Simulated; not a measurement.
# Fe4B4Tm2, PBE: a self-consistent calculation at fixed positions

Program: an electronic-structure code (development build), plane waves with its own PAW datasets. The cell is strained, with displaced atoms. It was generated, and needn't be a real material.

## Input

Lengths are in Å, energies in eV and positions fractional. Keys for the starting density, mixing and convergence are left out.

```yaml
crystal:
  lattice:
    - [-0.031719, 6.735903, -0.167319]
    - [3.43424, -0.015859, -0.131297]
    - [1.884066, 1.787473, -4.65274]
  atoms:
    - { symbol: Fe, position: [0.355924, 0.268549, 0.503289] }
    - { symbol: Fe, position: [0.872663, 0.283034, 0.476662] }
    - { symbol: Fe, position: [0.120135, 0.698791, 0.537704] }
    - { symbol: Fe, position: [0.642977, 0.75629, 0.473634] }
    - { symbol: B, position: [0.185237, 0.323915, 0.278119] }
    - { symbol: B, position: [0.679172, 0.350263, 0.258993] }
    - { symbol: B, position: [0.308815, 0.616782, 0.747056] }
    - { symbol: B, position: [0.826869, 0.695304, 0.756345] }
    - { symbol: Tm, position: [0.017042, 0.986602, 0.984485] }
    - { symbol: Tm, position: [0.516628, 0.991197, 0.993831] }
kpoints:
  mp_grid: { grid: [3, 6, 4], shift: [0.0, 0.5, 0.0] }
magnetization:
  spin_polarized: false
scf:
  occupations: { method: fermi_dirac }
  lower_state_search: "off"
hamiltonian:
  pseudopotentials: { kind: paw }
  xc: pbe
basis:
  ecutwfc: 420
```

## Result

- Free energy: -44369.3415 eV per cell, -4436.9342 eV per atom (its zero depends on the PAW datasets)
- Energy extrapolated to zero smearing: -44368.9121 eV per cell
- Valence electrons: 122
- k-points at the start of the run: 36
- Spin: not polarised

Electrons near each atom are the smooth valence density's integral over a sphere (radii in Å: Fe 1.40, B 1.15, Tm 1.40). The spheres may overlap, only waves up to 11 Å⁻¹ are summed, and the values aren't ionic charges.

| Atom | Electrons |
|---|---|
| Fe 1 | 16.95 |
| Fe 2 | 16.83 |
| Fe 3 | 17.06 |
| Fe 4 | 16.69 |
| B 5 | 3.20 |
| B 6 | 3.25 |
| B 7 | 3.17 |
| B 8 | 3.17 |
| Tm 9 | 21.34 |
| Tm 10 | 21.16 |

Long-wave Fourier components of the smooth valence density, as its integral over the cell times exp(-iG·r), in electrons:

| h k l | d, Å | Re | Im |
|---|---|---|---|
| 1 0 0 | 6.208 | 2.89 | 0.20 |
| 1 0 1 | 4.611 | 3.51 | 3.58 |
| 0 0 1 | 4.531 | -16.5 | 1.88 |
| 0 1 1 | 3.290 | 32.6 | 4.88 |
| 2 0 1 | 3.207 | 35.5 | -4.15 |
| 1 0 -1 | 3.127 | -7.10 | -3.19 |
| 0 1 0 | 3.126 | 22.1 | 1.84 |
| 2 0 0 | 3.104 | 22.6 | -6.82 |
| 1 1 1 | 3.042 | 0.08 | 0.64 |
| 1 -1 0 | 3.003 | -0.70 | 1.86 |
| 1 -1 -1 | 2.788 | -2.37 | -1.69 |
| 1 1 0 | 2.621 | -5.80 | 3.00 |
| 1 0 2 | 2.458 | -7.00 | -1.08 |
| 1 1 2 | 2.440 | 3.02 | 0.09 |

This state isn't known to be the ground state.
